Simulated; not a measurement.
# Ti2N2Cd2, PBEsol: a self-consistent calculation at fixed positions

Program: an electronic-structure code (development build), plane waves with its own PAW datasets. The cell is a known structure type with other elements put in, then strained and with its atoms displaced. It was generated, and needn't be a real material.

## Input

Lengths are in Å, energies in eV and positions fractional. Keys for the starting density, mixing and convergence are left out.

```yaml
crystal:
  lattice:
    - [3.68995, -0.040812, -0.01848]
    - [-0.034805, 3.207505, 0.017829]
    - [-0.039209, 0.044358, 7.84944]
  atoms:
    - { symbol: Ti, position: [0.007158, 0.502522, 0.078271] }
    - { symbol: Ti, position: [0.495326, 0.991154, 0.91617] }
    - { symbol: "N", position: [0.99263, 0.00519, 0.949604] }
    - { symbol: "N", position: [0.490516, 0.498965, 0.0492] }
    - { symbol: Cd, position: [0.00756, 0.991324, 0.329521] }
    - { symbol: Cd, position: [0.501431, 0.496169, 0.670355] }
kpoints:
  mp_grid: { grid: [5, 6, 3], shift: [0.5, 0.5, 0.0] }
magnetization:
  spin_polarized: false
scf:
  occupations: { method: fermi_dirac }
  lower_state_search: "off"
hamiltonian:
  pseudopotentials: { kind: paw }
  xc: pbesol
basis:
  ecutwfc: 420
```

## Result

- Free energy: -22074.7664 eV per cell, -3679.1277 eV per atom (its zero depends on the PAW datasets)
- Energy extrapolated to zero smearing: -22074.7140 eV per cell
- Valence electrons: 74
- k-points at the start of the run: 45
- Spin: not polarised

Electrons near each atom are the smooth valence density's integral over a sphere (radii in Å: Ti 1.40, N 1.02, Cd 1.40). The spheres may overlap, only waves up to 11 Å⁻¹ are summed, and the values aren't ionic charges.

| Atom | Electrons |
|---|---|
| Ti 1 | 12.67 |
| Ti 2 | 12.60 |
| N 3 | 5.25 |
| N 4 | 5.24 |
| Cd 5 | 18.83 |
| Cd 6 | 18.85 |

Long-wave Fourier components of the smooth valence density, as its integral over the cell times exp(-iG·r), in electrons:

| h k l | d, Å | Re | Im |
|---|---|---|---|
| 0 0 1 | 7.849 | 10.3 | 0.36 |
| 0 0 2 | 3.924 | -1.25 | 0.35 |
| 1 0 0 | 3.689 | -0.02 | -1.27 |
| 1 0 -1 | 3.351 | 1.03 | 30.4 |
| 1 0 1 | 3.326 | -0.74 | -30.9 |
| 0 1 0 | 3.207 | -0.03 | 0.84 |
| 0 1 1 | 2.980 | 0.67 | -14.0 |
| 0 1 -1 | 2.957 | -0.93 | 14.2 |
| 1 0 -2 | 2.701 | 0.06 | -13.3 |
| 1 0 2 | 2.675 | 0.67 | 13.1 |
| 0 0 3 | 2.616 | 28.6 | 0.10 |
| 0 1 2 | 2.497 | -1.34 | 33.4 |
| 0 1 -2 | 2.470 | 0.52 | -33.1 |
| 1 -1 0 | 2.447 | 16.3 | -0.81 |

This state isn't known to be the ground state.
